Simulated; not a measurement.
# CdCu2Cl2, a composed functional: a self-consistent calculation at fixed positions

Program: an electronic-structure code (development build), plane waves with its own PAW datasets. The cell is a known structure type with other elements put in, at an estimated volume. It was generated, and needn't be a real material.

## Input

Lengths are in Å, energies in eV and positions fractional. Keys for the starting density, mixing and convergence are left out.

```yaml
crystal:
  lattice:
    - [4.2672289, 4.3250204, 0.0]
    - [4.2672289, -4.3250204, 0.0]
    - [0.0, 0.0, -4.13186015]
  atoms:
    - { symbol: Cd, position: [0.0, 0.0, 0.0], spin: 0.0 }
    - { symbol: Cu, position: [0.25, 0.75, 0.0], spin: 1.0 }
    - { symbol: Cu, position: [0.75, 0.25, 0.0], spin: 1.0 }
    - { symbol: Cl, position: [0.226, 0.226, 0.5], spin: 0.0 }
    - { symbol: Cl, position: [0.774, 0.774, 0.5], spin: 0.0 }
kpoints:
  mp_grid: { grid: [2, 2, 3], shift: [0, 0, 0] }
magnetization:
  spin_polarized: true
scf:
  occupations: { method: fermi_dirac }
hamiltonian:
  pseudopotentials: { kind: paw }
  xc:
    exchange: pbe
    correlation: pbe
    exx: { coeff: 0.301, omega: 0.186 }
basis:
  ecutwfc: 420
```

## Result

The hybrid ran on the mesh above. Its free energy and density were then corrected to a 3×3×4 mesh, by adding the change that a PBE run showed between the two meshes.

- Free energy: -23664.0900 eV per cell, -4732.8180 eV per atom (its zero depends on the PAW datasets)
- Valence electrons: 72
- k-points at the start of the run: 6
- Spin: collinear
- Total spin moment of the cell: about 1.8 μB

Electrons near each atom are the smooth valence density's integral over a sphere (radii in Å: Cd 1.40, Cu 1.40, Cl 1.28). The spheres may overlap, only waves up to 11 Å⁻¹ are summed, and the values aren't ionic charges. The spin moments are the program's own, from other spheres that don't overlap.

| Atom | Electrons | Spin moment, μB |
|---|---|---|
| Cd 1 | 18.97 | 0.08 |
| Cu 2 | 18.27 | 0.12 |
| Cu 3 | 18.27 | 0.12 |
| Cl 4 | 6.14 | 0.20 |
| Cl 5 | 6.14 | 0.20 |

Long-wave Fourier components of the smooth valence density, as its integral over the cell times exp(-iG·r), in electrons:

| h k l | d, Å | Re | Im |
|---|---|---|---|
| 0 1 0 | 6.075 | 19.7 | 0.00 |
| 1 0 0 | 6.075 | 19.7 | 0.00 |
| 1 -1 0 | 4.325 | -6.64 | 0.00 |
| 1 1 0 | 4.267 | 39.2 | 0.00 |
| 0 0 1 | 4.132 | 38.5 | 0.00 |
| 0 1 1 | 3.417 | 13.4 | 0.00 |
| 0 1 -1 | 3.417 | 13.4 | 0.00 |
| 1 0 1 | 3.417 | 13.4 | 0.00 |
| 1 0 -1 | 3.417 | 13.4 | 0.00 |
| 0 2 0 | 3.038 | -22.7 | 0.00 |
| 2 0 0 | 3.038 | -22.7 | 0.00 |
| 1 -1 1 | 2.988 | -22.8 | 0.00 |
| 1 -1 -1 | 2.988 | -22.8 | 0.00 |
| 1 1 1 | 2.968 | 49.2 | 0.00 |

This state isn't known to be the ground state.
